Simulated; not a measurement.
# RuAl, PBE: a self-consistent calculation at fixed positions

Program: an electronic-structure code (development build), plane waves with its own PAW datasets. The cell matches entry 1527371 of the Crystallography Open Database, at 1.017 times its volume per atom.

## Input

Lengths are in Å, energies in eV and positions fractional. Keys for the starting density, mixing and convergence are left out.

```yaml
crystal:
  lattice:
    - [3.008555, 0.0, 0.0]
    - [0.0, 3.008555, 0.0]
    - [0.0, 0.0, 3.008555]
  atoms:
    - { symbol: Ru, position: [0.5, 0.5, 0.5] }
    - { symbol: Al, position: [0.0, 0.0, 0.0] }
kpoints:
  mp_grid: { grid: [6, 6, 6], shift: [0.0, 0.0, 0.0] }
magnetization:
  spin_polarized: false
scf:
  occupations: { method: methfessel_paxton, width: 0.0369 }
  lower_state_search: "off"
hamiltonian:
  pseudopotentials: { kind: paw }
  xc: pbe
basis:
  ecutwfc: 420
```

## Result

- Free energy: -6417.4615 eV per cell, -3208.7307 eV per atom (its zero depends on the PAW datasets)
- Energy extrapolated to zero smearing: -6417.4614 eV per cell
- Valence electrons: 19
- k-points at the start of the run: 20
- Spin: not polarised

Electrons near each atom are the smooth valence density's integral over a sphere (radii in Å: Ru 1.40, Al 1.40). The spheres may overlap, only waves up to 11 Å⁻¹ are summed, and the values aren't ionic charges.

| Atom | Electrons |
|---|---|
| Ru 1 | 15.35 |
| Al 2 | 2.60 |

Long-wave Fourier components of the smooth valence density, as its integral over the cell times exp(-iG·r), in electrons:

| h k l | d, Å | Re | Im |
|---|---|---|---|
| 0 0 1 | 3.009 | -9.17 | 0.00 |
| 0 1 0 | 3.009 | -9.17 | 0.00 |
| 1 0 0 | 3.009 | -9.17 | 0.00 |
| 0 1 1 | 2.127 | 6.25 | 0.00 |
| 0 1 -1 | 2.127 | 6.25 | 0.00 |
| 1 0 1 | 2.127 | 6.25 | 0.00 |
| 1 0 -1 | 2.127 | 6.25 | 0.00 |
| 1 1 0 | 2.127 | 6.25 | 0.00 |
| 1 -1 0 | 2.127 | 6.25 | 0.00 |
| 1 1 1 | 1.737 | -4.59 | 0.00 |
| 1 1 -1 | 1.737 | -4.59 | 0.00 |
| 1 -1 1 | 1.737 | -4.59 | 0.00 |
| 1 -1 -1 | 1.737 | -4.59 | 0.00 |
| 0 0 2 | 1.504 | 2.98 | 0.00 |

This state isn't known to be the ground state.
